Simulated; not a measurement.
# Te8Os4, PBE with spin-orbit coupling: a self-consistent calculation at fixed positions

Program: an electronic-structure code (development build), plane waves with its own PAW datasets. The cell matches entry 8104490 of the Crystallography Open Database, at 1.042 times its volume per atom.

## Input

Lengths are in Å, energies in eV and positions fractional. Keys for the starting density, mixing and convergence are left out.

```yaml
crystal:
  lattice:
    - [6.484473, 0.0, 0.0]
    - [0.0, 6.484473, 0.0]
    - [0.0, 0.0, 6.484473]
  atoms:
    - { symbol: Te, position: [0.3729, 0.3729, 0.3729] }
    - { symbol: Te, position: [0.1271, 0.6271, 0.8729] }
    - { symbol: Te, position: [0.8729, 0.1271, 0.6271] }
    - { symbol: Te, position: [0.6271, 0.8729, 0.1271] }
    - { symbol: Te, position: [0.6271, 0.6271, 0.6271] }
    - { symbol: Te, position: [0.8729, 0.3729, 0.1271] }
    - { symbol: Te, position: [0.1271, 0.8729, 0.3729] }
    - { symbol: Te, position: [0.3729, 0.1271, 0.8729] }
    - { symbol: Os, position: [0.0, 0.0, 0.0] }
    - { symbol: Os, position: [0.5, 0.0, 0.5] }
    - { symbol: Os, position: [0.5, 0.5, 0.0] }
    - { symbol: Os, position: [0.0, 0.5, 0.5] }
kpoints:
  mp_grid: { grid: [3, 3, 3], shift: [0.0, 0.0, 0.0] }
magnetization:
  noncollinear: true
  spin_orbit: true
scf:
  occupations: { method: gaussian, width: 0.0702 }
hamiltonian:
  pseudopotentials: { kind: paw_fr }
  xc: pbe
basis:
  ecutwfc: 420
```

## Result

- Free energy: -101517.1389 eV per cell, -8459.7616 eV per atom (its zero depends on the PAW datasets)
- Energy extrapolated to zero smearing: -101517.1361 eV per cell
- Valence electrons: 192
- k-points at the start of the run: 4
- Spin: spinor wavefunctions, with every site's spin moment under 0.01 μB

Electrons near each atom are the smooth valence density's integral over a sphere (radii in Å: Te 1.40, Os 1.40). The spheres may overlap, only waves up to 11 Å⁻¹ are summed, and the values aren't ionic charges.

| Atom | Electrons |
|---|---|
| Te 1 | 14.21 |
| Te 2 | 14.21 |
| Te 3 | 14.21 |
| Te 4 | 14.21 |
| Te 5 | 14.21 |
| Te 6 | 14.21 |
| Te 7 | 14.21 |
| Te 8 | 14.21 |
| Os 9 | 14.92 |
| Os 10 | 14.92 |
| Os 11 | 14.92 |
| Os 12 | 14.92 |

Long-wave Fourier components of the smooth valence density, as its integral over the cell times exp(-iG·r), in electrons:

| h k l | d, Å | Re | Im |
|---|---|---|---|
| 1 1 1 | 3.744 | 14.1 | 0.00 |
| 1 1 -1 | 3.744 | 14.1 | 0.00 |
| 1 -1 1 | 3.744 | 14.1 | 0.00 |
| 1 -1 -1 | 3.744 | 14.1 | 0.00 |
| 0 0 2 | 3.242 | 37.3 | 0.00 |
| 0 2 0 | 3.242 | 37.3 | 0.00 |
| 2 0 0 | 3.242 | 37.3 | 0.00 |
| 0 2 1 | 2.900 | 51.8 | 0.00 |
| 0 2 -1 | 2.900 | -51.8 | 0.00 |
| 1 0 2 | 2.900 | 51.8 | 0.00 |
| 1 0 -2 | 2.900 | -51.8 | 0.00 |
| 2 1 0 | 2.900 | 51.8 | 0.00 |
| 2 -1 0 | 2.900 | -51.8 | 0.00 |
| 1 1 2 | 2.647 | -33.3 | 0.00 |

This state isn't known to be the ground state.
